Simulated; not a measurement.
# Bi4Cl4S4, r2SCAN: a self-consistent calculation at fixed positions

Program: an electronic-structure code (development build), plane waves with its own PAW datasets. The cell is a slab in vacuum. It was generated, and needn't be a real material.

## Input

Lengths are in Å, energies in eV and positions fractional. Keys for the starting density, mixing and convergence are left out.

```yaml
crystal:
  lattice:
    - [7.744269, 0.0, 0.0]
    - [-0.140064, 9.976916, 0.0]
    - [0.0, 0.0, 19.10500119]
  atoms:
    - { symbol: Bi, position: [0.160088, 0.125017, 0.54864001] }
    - { symbol: Bi, position: [0.868806, 0.860652, 0.44490968] }
    - { symbol: Bi, position: [0.653251, 0.349076, 0.54774097] }
    - { symbol: Bi, position: [0.366831, 0.638303, 0.44748687] }
    - { symbol: Cl, position: [0.521001, 0.781224, 0.55079702] }
    - { symbol: Cl, position: [0.511299, 0.207804, 0.44649637] }
    - { symbol: Cl, position: [0.026525, 0.69613, 0.549269] }
    - { symbol: Cl, position: [0.003052, 0.284943, 0.4466465] }
    - { symbol: S, position: [0.802152, 0.028895, 0.5529152] }
    - { symbol: S, position: [0.237491, 0.954733, 0.44841093] }
    - { symbol: S, position: [0.293239, 0.449048, 0.55509032] }
    - { symbol: S, position: [0.738184, 0.540872, 0.44883802] }
kpoints:
  mp_grid: { grid: [3, 2, 1], shift: [0.5, 0.5, 0.0] }
magnetization:
  spin_polarized: false
scf:
  occupations: { method: fermi_dirac, width: 0.0867 }
  lower_state_search: "off"
hamiltonian:
  pseudopotentials: { kind: paw }
  xc: r2scan
efield:
  axis: 3
  dipole_correction: true
  amplitude: 0.098
basis:
  ecutwfc: 500
```

## Result

- Free energy: -57603.5484 eV per cell, -4800.2957 eV per atom (its zero depends on the PAW datasets)
- Energy extrapolated to zero smearing: -57603.5481 eV per cell
- Valence electrons: 112
- k-points at the start of the run: 3
- Spin: not polarised

Electrons near each atom are the smooth valence density's integral over a sphere (radii in Å: Bi 1.40, Cl 1.28, S 1.32). The spheres may overlap, only waves up to 11 Å⁻¹ are summed, and the values aren't ionic charges.

| Atom | Electrons |
|---|---|
| Bi 1 | 12.51 |
| Bi 2 | 12.48 |
| Bi 3 | 12.50 |
| Bi 4 | 12.47 |
| Cl 5 | 6.11 |
| Cl 6 | 6.14 |
| Cl 7 | 6.09 |
| Cl 8 | 6.11 |
| S 9 | 5.08 |
| S 10 | 5.10 |
| S 11 | 5.03 |
| S 12 | 5.05 |

Long-wave Fourier components of the smooth valence density, as the integral over the cell of the density times exp(-iG·r), in electrons:

| h k l | d, Å | Re | Im |
|---|---|---|---|
| 0 0 1 | 19.105 | -104 | -1.11 |
| 0 1 0 | 9.977 | 1.10 | 0.27 |
| 0 0 2 | 9.553 | 82.8 | 1.77 |
| 0 1 1 | 8.844 | 5.34 | -0.07 |
| 0 1 -1 | 8.844 | -7.33 | -0.18 |
| 1 0 0 | 7.744 | -0.01 | -0.40 |
| 1 0 1 | 7.176 | 0.58 | 0.11 |
| 1 0 -1 | 7.176 | -0.48 | 0.66 |
| 0 1 2 | 6.900 | -10.8 | -0.40 |
| 0 1 -2 | 6.900 | 12.2 | -0.10 |
| 0 0 3 | 6.368 | -53.5 | -1.73 |
| 1 -1 0 | 6.159 | 16.3 | -2.32 |
| 1 1 0 | 6.076 | 17.8 | -0.37 |
| 1 0 2 | 6.015 | -1.03 | 0.13 |

This state isn't known to be the ground state.
